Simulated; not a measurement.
# I2NC5H3, PBE: a self-consistent calculation at fixed positions

Program: an electronic-structure code (development build), plane waves with its own PAW datasets. The cell is disordered. It was generated, and needn't be a real material.

## Input

Lengths are in Å, energies in eV and positions fractional. Keys for the starting density, mixing and convergence are left out.

```yaml
crystal:
  lattice:
    - [5.841842, -0.718515, 0.369424]
    - [-0.945018, 5.424404, -0.000566]
    - [-0.699376, -0.314234, 5.839202]
  atoms:
    - { symbol: I, position: [0.564671, 0.924256, 0.227125] }
    - { symbol: I, position: [0.835402, 0.196907, 0.751324] }
    - { symbol: "N", position: [0.473657, 0.481822, 0.56842] }
    - { symbol: C, position: [0.248844, 0.658787, 0.828616] }
    - { symbol: C, position: [0.892332, 0.710004, 0.601088] }
    - { symbol: C, position: [0.279879, 0.033198, 0.59941] }
    - { symbol: C, position: [0.404906, 0.308502, 0.950311] }
    - { symbol: H, position: [0.75428, 0.465552, 0.094312] }
    - { symbol: H, position: [0.119536, 0.015496, 0.268164] }
    - { symbol: C, position: [0.130339, 0.531976, 0.35148] }
    - { symbol: H, position: [0.080251, 0.904732, 0.983958] }
kpoints:
  mp_grid: { grid: [3, 4, 3], shift: [0.0, 0.0, 0.5] }
magnetization:
  spin_polarized: false
scf:
  occupations: { method: fermi_dirac }
  lower_state_search: "off"
hamiltonian:
  pseudopotentials: { kind: paw }
  xc: pbe
basis:
  ecutwfc: 420
```

## Result

- Free energy: -16674.3271 eV per cell, -1515.8479 eV per atom (its zero depends on the PAW datasets)
- Energy extrapolated to zero smearing: -16674.2244 eV per cell
- Valence electrons: 62
- k-points at the start of the run: 19
- Spin: not polarised

Electrons near each atom are the smooth valence density's integral over a sphere (radii in Å: I 1.40, N 1.02, C 1.06, H 0.66). The spheres may overlap, only waves up to 11 Å⁻¹ are summed, and the values aren't ionic charges.

| Atom | Electrons |
|---|---|
| I 1 | 14.84 |
| I 2 | 14.83 |
| N 3 | 4.13 |
| C 4 | 2.91 |
| C 5 | 2.91 |
| C 6 | 2.91 |
| C 7 | 2.89 |
| H 8 | 0.43 |
| H 9 | 0.43 |
| C 10 | 2.85 |
| H 11 | 0.43 |

Long-wave Fourier components of the smooth valence density, as its integral over the cell times exp(-iG·r), in electrons:

| h k l | d, Å | Re | Im |
|---|---|---|---|
| 0 0 1 | 5.875 | -3.03 | 5.96 |
| 1 0 0 | 5.633 | -7.32 | 8.22 |
| 0 1 0 | 5.263 | 9.60 | -4.25 |
| 1 -1 0 | 4.569 | -13.0 | 14.3 |
| 1 0 -1 | 4.196 | 1.63 | -13.6 |
| 0 1 -1 | 4.019 | -11.7 | 4.99 |
| 1 0 1 | 3.948 | -5.67 | 14.9 |
| 0 1 1 | 3.829 | 18.0 | -8.67 |
| 1 -1 -1 | 3.619 | -5.51 | 0.45 |
| 1 -1 1 | 3.594 | -0.59 | 4.39 |
| 1 1 0 | 3.384 | 1.75 | 1.81 |
| 1 1 -1 | 3.023 | -0.93 | -20.9 |
| 0 0 2 | 2.938 | -15.8 | -4.37 |
| 2 -1 0 | 2.854 | -10.5 | -9.62 |

This state isn't known to be the ground state.
